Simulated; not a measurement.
# SMo2, PBE: a self-consistent calculation at fixed positions

Program: an electronic-structure code (development build), plane waves with its own PAW datasets. The cell is a known structure type with other elements put in, at an estimated volume. It was generated, and needn't be a real material.

## Input

Lengths are in Å, energies in eV and positions fractional. Keys for the starting density, mixing and convergence are left out.

```yaml
crystal:
  lattice:
    - [0.0, 3.33915227, 3.33915227]
    - [3.33915227, 0.0, 3.33915227]
    - [3.33915227, 3.33915227, 0.0]
  atoms:
    - { symbol: S, position: [0.0, 0.0, 0.0] }
    - { symbol: Mo, position: [0.25, 0.25, 0.25] }
    - { symbol: Mo, position: [0.75, 0.75, 0.75] }
  symmetry: { detect: false, time_reversal: true }
kpoints:
  mp_grid: { grid: [5, 5, 5], shift: [0.0, 0.0, 0.0] }
magnetization:
  spin_polarized: true
scf:
  occupations: { method: gaussian, width: 0.0225 }
  lower_state_search: "off"
hamiltonian:
  pseudopotentials: { kind: paw }
  xc: pbe
basis:
  ecutwfc: 420
```

## Result

- Free energy: -10809.2897 eV per cell, -3603.0966 eV per atom (its zero depends on the PAW datasets)
- Energy extrapolated to zero smearing: -10809.2889 eV per cell
- Valence electrons: 34
- k-points at the start of the run: 63
- Spin: collinear
- Total spin moment of the cell: about 0.0 μB

Electrons near each atom are the smooth valence density's integral over a sphere (radii in Å: S 1.32, Mo 1.40). The spheres may overlap, only waves up to 11 Å⁻¹ are summed, and the values aren't ionic charges. The spin moments are the program's own, from other spheres that don't overlap.

| Atom | Electrons | Spin moment, μB |
|---|---|---|
| S 1 | 5.17 | 0.00 |
| Mo 2 | 12.17 | -2.61 |
| Mo 3 | 12.17 | 2.61 |

Long-wave Fourier components of the smooth valence density, as its integral over the cell times exp(-iG·r), in electrons:

| h k l | d, Å | Re | Im |
|---|---|---|---|
| 0 0 1 | 3.856 | 3.54 | 0.00 |
| 0 1 0 | 3.856 | 3.54 | 0.00 |
| 1 0 0 | 3.856 | 3.54 | 0.00 |
| 1 1 1 | 3.856 | 3.54 | 0.00 |
| 0 1 1 | 3.339 | -13.9 | 0.00 |
| 1 0 1 | 3.339 | -13.9 | 0.00 |
| 1 1 0 | 3.339 | -13.9 | 0.00 |
| 0 1 -1 | 2.361 | 13.0 | 0.00 |
| 1 0 -1 | 2.361 | 13.0 | 0.00 |
| 1 1 2 | 2.361 | 13.0 | 0.00 |
| 1 2 1 | 2.361 | 13.0 | 0.00 |
| 1 -1 0 | 2.361 | 13.0 | 0.00 |
| 2 1 1 | 2.361 | 13.0 | 0.00 |
| 1 1 -1 | 2.014 | 0.76 | 0.00 |

This state isn't known to be the ground state.
